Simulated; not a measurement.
# Cs2Ge4, PBE: a self-consistent calculation at fixed positions

Program: an electronic-structure code (development build), plane waves with its own PAW datasets. The cell is a known structure type with other elements put in, at an estimated volume. It was generated, and needn't be a real material.

## Input

Lengths are in Å, energies in eV and positions fractional. Keys for the starting density, mixing and convergence are left out.

```yaml
crystal:
  lattice:
    - [0.0, 2.939658, 5.02255]
    - [0.0, -2.939658, 5.02255]
    - [5.180344, 2.939658, 0.0]
  atoms:
    - { symbol: Cs, position: [0.0, 0.0, 0.0] }
    - { symbol: Cs, position: [0.25, 0.25, 0.5] }
    - { symbol: Ge, position: [0.667, 0.333, 0.666] }
    - { symbol: Ge, position: [0.333, 0.667, 0.334] }
    - { symbol: Ge, position: [0.583, 0.917, 0.834] }
    - { symbol: Ge, position: [0.917, 0.583, 0.166] }
kpoints:
  mp_grid: { grid: [4, 4, 4], shift: [0.0, 0.0, 0.5] }
magnetization:
  spin_polarized: false
scf:
  occupations: { method: fermi_dirac }
  lower_state_search: "off"
hamiltonian:
  pseudopotentials: { kind: paw }
  xc: pbe
basis:
  ecutwfc: 420
```

## Result

- Free energy: -28515.5032 eV per cell, -4752.5839 eV per atom (its zero depends on the PAW datasets)
- Energy extrapolated to zero smearing: -28515.4072 eV per cell
- Valence electrons: 74
- k-points at the start of the run: 15
- Spin: not polarised

Electrons near each atom are the smooth valence density's integral over a sphere (radii in Å: Cs 1.40, Ge 1.40). The spheres may overlap, only waves up to 11 Å⁻¹ are summed, and the values aren't ionic charges.

| Atom | Electrons |
|---|---|
| Cs 1 | 6.79 |
| Cs 2 | 6.79 |
| Ge 3 | 12.61 |
| Ge 4 | 12.61 |
| Ge 5 | 12.61 |
| Ge 6 | 12.61 |

Long-wave Fourier components of the smooth valence density, as its integral over the cell times exp(-iG·r), in electrons:

| h k l | d, Å | Re | Im |
|---|---|---|---|
| 0 1 0 | 4.557 | -6.24 | 6.24 |
| 0 1 -1 | 4.557 | -6.24 | -6.24 |
| 1 0 0 | 4.557 | -6.24 | 6.24 |
| 1 0 1 | 4.557 | -6.24 | -6.24 |
| 1 1 1 | 3.606 | -13.3 | 0.00 |
| 1 1 -1 | 3.606 | -13.3 | 0.00 |
| 0 1 1 | 2.855 | 21.3 | 21.3 |
| 0 1 -2 | 2.855 | 21.3 | -21.3 |
| 1 0 2 | 2.855 | 21.3 | -21.3 |
| 1 0 -1 | 2.855 | 21.3 | 21.3 |
| 1 2 0 | 2.801 | -6.61 | -6.61 |
| 1 2 -1 | 2.801 | -6.61 | 6.61 |
| 2 1 0 | 2.801 | -6.61 | -6.61 |
| 2 1 1 | 2.801 | -6.61 | 6.61 |

This state isn't known to be the ground state.
